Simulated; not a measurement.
# F12Sb2Ca, PBE: a self-consistent calculation at fixed positions

Program: an electronic-structure code (development build), plane waves with its own PAW datasets. The cell is a known structure type with other elements put in, then strained and with its atoms displaced. It was generated, and needn't be a real material.

## Input

Lengths are in Å, energies in eV and positions fractional. Keys for the starting density, mixing and convergence are left out.

```yaml
crystal:
  lattice:
    - [5.466179, 0.0155, -0.064555]
    - [2.718584, 5.218568, 0.074676]
    - [0.038428, 3.036332, 9.071744]
  atoms:
    - { symbol: F, position: [0.979486, 0.227492, 0.561952] }
    - { symbol: F, position: [0.021045, 0.778769, 0.446117] }
    - { symbol: F, position: [0.958904, 0.236133, 0.859813] }
    - { symbol: F, position: [0.044994, 0.760109, 0.128916] }
    - { symbol: Sb, position: [0.251738, 0.988508, 0.754148] }
    - { symbol: Sb, position: [0.791712, 0.000397, 0.219444] }
    - { symbol: F, position: [0.535381, 0.77487, 0.92792] }
    - { symbol: F, position: [0.462032, 0.230288, 0.071593] }
    - { symbol: Ca, position: [0.480591, 0.519218, 0.497736] }
    - { symbol: F, position: [0.440398, 0.804875, 0.642512] }
    - { symbol: F, position: [0.492312, 0.230241, 0.363323] }
    - { symbol: F, position: [0.049581, 0.750111, 0.788769] }
    - { symbol: F, position: [0.917429, 0.271802, 0.211079] }
    - { symbol: F, position: [0.413572, 0.260998, 0.687619] }
    - { symbol: F, position: [0.597134, 0.757065, 0.302467] }
kpoints:
  mp_grid: { grid: [4, 4, 2], shift: [0.0, 0.0, 0.0] }
magnetization:
  spin_polarized: false
scf:
  occupations: { method: fermi_dirac }
  lower_state_search: "off"
hamiltonian:
  pseudopotentials: { kind: paw }
  xc: pbe
basis:
  ecutwfc: 420
```

## Result

- Free energy: -24488.9448 eV per cell, -1632.5963 eV per atom (its zero depends on the PAW datasets)
- Energy extrapolated to zero smearing: -24488.9448 eV per cell
- Valence electrons: 124
- k-points at the start of the run: 20
- Spin: not polarised

Electrons near each atom are the smooth valence density's integral over a sphere (radii in Å: F 0.96, Sb 1.40, Ca 1.40). The spheres may overlap, only waves up to 11 Å⁻¹ are summed, and the values aren't ionic charges.

| Atom | Electrons |
|---|---|
| F 1 | 6.70 |
| F 2 | 6.65 |
| F 3 | 6.60 |
| F 4 | 6.66 |
| Sb 5 | 13.80 |
| Sb 6 | 13.29 |
| F 7 | 6.67 |
| F 8 | 6.66 |
| Ca 9 | 8.49 |
| F 10 | 6.85 |
| F 11 | 6.62 |
| F 12 | 6.61 |
| F 13 | 6.62 |
| F 14 | 6.69 |
| F 15 | 6.67 |

Long-wave Fourier components of the smooth valence density, as its integral over the cell times exp(-iG·r), in electrons:

| h k l | d, Å | Re | Im |
|---|---|---|---|
| 0 0 1 | 9.008 | -7.65 | 0.84 |
| 0 1 1 | 5.089 | 5.92 | 1.96 |
| 0 1 0 | 4.907 | 22.1 | 1.22 |
| 1 1 0 | 4.780 | 11.0 | 0.38 |
| 1 0 0 | 4.772 | -3.34 | -2.66 |
| 1 0 -1 | 4.547 | -22.7 | 5.77 |
| 1 1 1 | 4.529 | 20.5 | 0.72 |
| 0 0 2 | 4.504 | -21.2 | -4.17 |
| 0 1 2 | 4.071 | -31.9 | -3.20 |
| 1 1 -1 | 3.970 | -33.1 | 1.73 |
| 1 0 1 | 3.949 | 35.0 | 2.86 |
| 0 1 -1 | 3.805 | 9.20 | -1.40 |
| 1 0 -2 | 3.593 | -4.22 | 0.23 |
| 1 1 2 | 3.572 | 10.0 | -0.08 |

This state isn't known to be the ground state.
